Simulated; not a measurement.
# ZrB2, PBE: a self-consistent calculation at fixed positions

Program: an electronic-structure code (development build), plane waves with its own PAW datasets. The cell is strained, with displaced atoms. It was generated, and needn't be a real material.

## Input

Lengths are in Å, energies in eV and positions fractional. Keys for the starting density, mixing and convergence are left out.

```yaml
crystal:
  lattice:
    - [1.558959, 2.748491, -0.001744]
    - [-1.593184, 2.76825, 0.001735]
    - [-0.003869, -5.0e-06, 3.582339]
  atoms:
    - { symbol: Zr, position: [0.006276, 0.94701, 0.976391] }
    - { symbol: B, position: [0.307876, 0.333511, 0.464794] }
    - { symbol: B, position: [0.667321, 0.653982, 0.501228] }
kpoints:
  mp_grid: { grid: [7, 6, 5], shift: [0.0, 0.5, 0.5] }
magnetization:
  spin_polarized: false
scf:
  occupations: { method: fermi_dirac }
  lower_state_search: "off"
hamiltonian:
  pseudopotentials: { kind: paw }
  xc: pbe
basis:
  ecutwfc: 420
```

## Result

- Free energy: -4498.5219 eV per cell, -1499.5073 eV per atom (its zero depends on the PAW datasets)
- Energy extrapolated to zero smearing: -4498.5159 eV per cell
- Valence electrons: 18
- k-points at the start of the run: 105
- Spin: not polarised

Electrons near each atom are the smooth valence density's integral over a sphere (radii in Å: Zr 1.40, B 1.15). The spheres may overlap, only waves up to 11 Å⁻¹ are summed, and the values aren't ionic charges.

| Atom | Electrons |
|---|---|
| Zr 1 | 10.35 |
| B 2 | 3.21 |
| B 3 | 3.21 |

Long-wave Fourier components of the smooth valence density, as its integral over the cell times exp(-iG·r), in electrons:

| h k l | d, Å | Re | Im |
|---|---|---|---|
| 0 0 1 | 3.582 | 3.62 | 0.70 |
| 1 1 0 | 2.758 | 3.76 | 1.39 |
| 0 1 0 | 2.752 | 3.67 | 1.70 |
| 1 0 0 | 2.722 | 4.19 | -0.29 |
| 1 1 -1 | 2.186 | 4.30 | 0.54 |
| 1 1 1 | 2.185 | 4.27 | 1.79 |
| 0 1 1 | 2.184 | 3.90 | 1.80 |
| 0 1 -1 | 2.180 | 4.56 | 0.61 |
| 1 0 -1 | 2.169 | 4.33 | -0.70 |
| 1 0 1 | 2.165 | 4.02 | 0.47 |
| 0 0 2 | 1.791 | 2.90 | 0.83 |
| 1 2 0 | 1.597 | 1.65 | 1.04 |
| 2 1 0 | 1.580 | 1.80 | 0.46 |
| 1 -1 0 | 1.576 | 1.72 | -0.59 |

This state isn't known to be the ground state.
